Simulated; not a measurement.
# Tl2Ga2Se4, r2SCAN: a self-consistent calculation at fixed positions

Program: an electronic-structure code (development build), plane waves with its own PAW datasets. The cell is a slab in vacuum. It was generated, and needn't be a real material.

## Input

Lengths are in Å, energies in eV and positions fractional. Keys for the starting density, mixing and convergence are left out.

```yaml
crystal:
  lattice:
    - [10.307945, 0.0, 0.0]
    - [1.035572, -6.509175, 0.0]
    - [0.0, 0.0, 18.61670423]
  atoms:
    - { symbol: Tl, position: [0.890863, 0.651069, 0.45831738] }
    - { symbol: Tl, position: [0.664683, 0.953409, 0.54007718] }
    - { symbol: Ga, position: [0.390122, 0.658644, 0.4565792] }
    - { symbol: Ga, position: [0.159091, 0.948374, 0.5434208] }
    - { symbol: Se, position: [0.34729, 0.017168, 0.47169422] }
    - { symbol: Se, position: [0.950524, 0.128283, 0.50375169] }
    - { symbol: Se, position: [0.204591, 0.586608, 0.52418078] }
    - { symbol: Se, position: [0.601752, 0.468487, 0.49121787] }
kpoints:
  mp_grid: { grid: [2, 3, 1], shift: [0.0, 0.0, 0.0] }
magnetization:
  spin_polarized: false
scf:
  occupations: { method: fermi_dirac }
  lower_state_search: "off"
hamiltonian:
  pseudopotentials: { kind: paw }
  xc: r2scan
efield:
  axis: 3
  dipole_correction: true
basis:
  ecutwfc: 500
```

## Result

- Free energy: -52411.4948 eV per cell, -6551.4369 eV per atom (its zero depends on the PAW datasets)
- Energy extrapolated to zero smearing: -52411.4924 eV per cell
- Valence electrons: 116
- k-points at the start of the run: 4
- Spin: not polarised

Electrons near each atom are the smooth valence density's integral over a sphere (radii in Å: Tl 1.40, Ga 1.40, Se 1.40). The spheres may overlap, only waves up to 11 Å⁻¹ are summed, and the values aren't ionic charges.

| Atom | Electrons |
|---|---|
| Tl 1 | 11.10 |
| Tl 2 | 11.10 |
| Ga 3 | 11.99 |
| Ga 4 | 11.95 |
| Se 5 | 15.03 |
| Se 6 | 14.89 |
| Se 7 | 15.04 |
| Se 8 | 14.88 |

Long-wave Fourier components of the smooth valence density, as the integral over the cell of the density times exp(-iG·r), in electrons:

| h k l | d, Å | Re | Im |
|---|---|---|---|
| 0 0 1 | 18.617 | -112 | -1.04 |
| 1 0 0 | 10.180 | -1.90 | -13.8 |
| 0 0 2 | 9.308 | 102 | 1.93 |
| 1 0 1 | 8.932 | 2.29 | 17.0 |
| 1 0 -1 | 8.932 | 1.34 | 9.67 |
| 1 0 2 | 6.870 | -2.48 | -19.0 |
| 1 0 -2 | 6.870 | -0.62 | -4.85 |
| 0 1 0 | 6.509 | 6.57 | 18.0 |
| 0 0 3 | 6.206 | -86.0 | -2.59 |
| 0 1 1 | 6.144 | -4.41 | -11.5 |
| 0 1 -1 | 6.144 | -7.90 | -22.1 |
| 1 1 0 | 5.923 | 21.8 | -10.7 |
| 1 1 1 | 5.644 | -25.9 | 12.5 |
| 1 1 -1 | 5.644 | -17.3 | 8.50 |

This state isn't known to be the ground state.
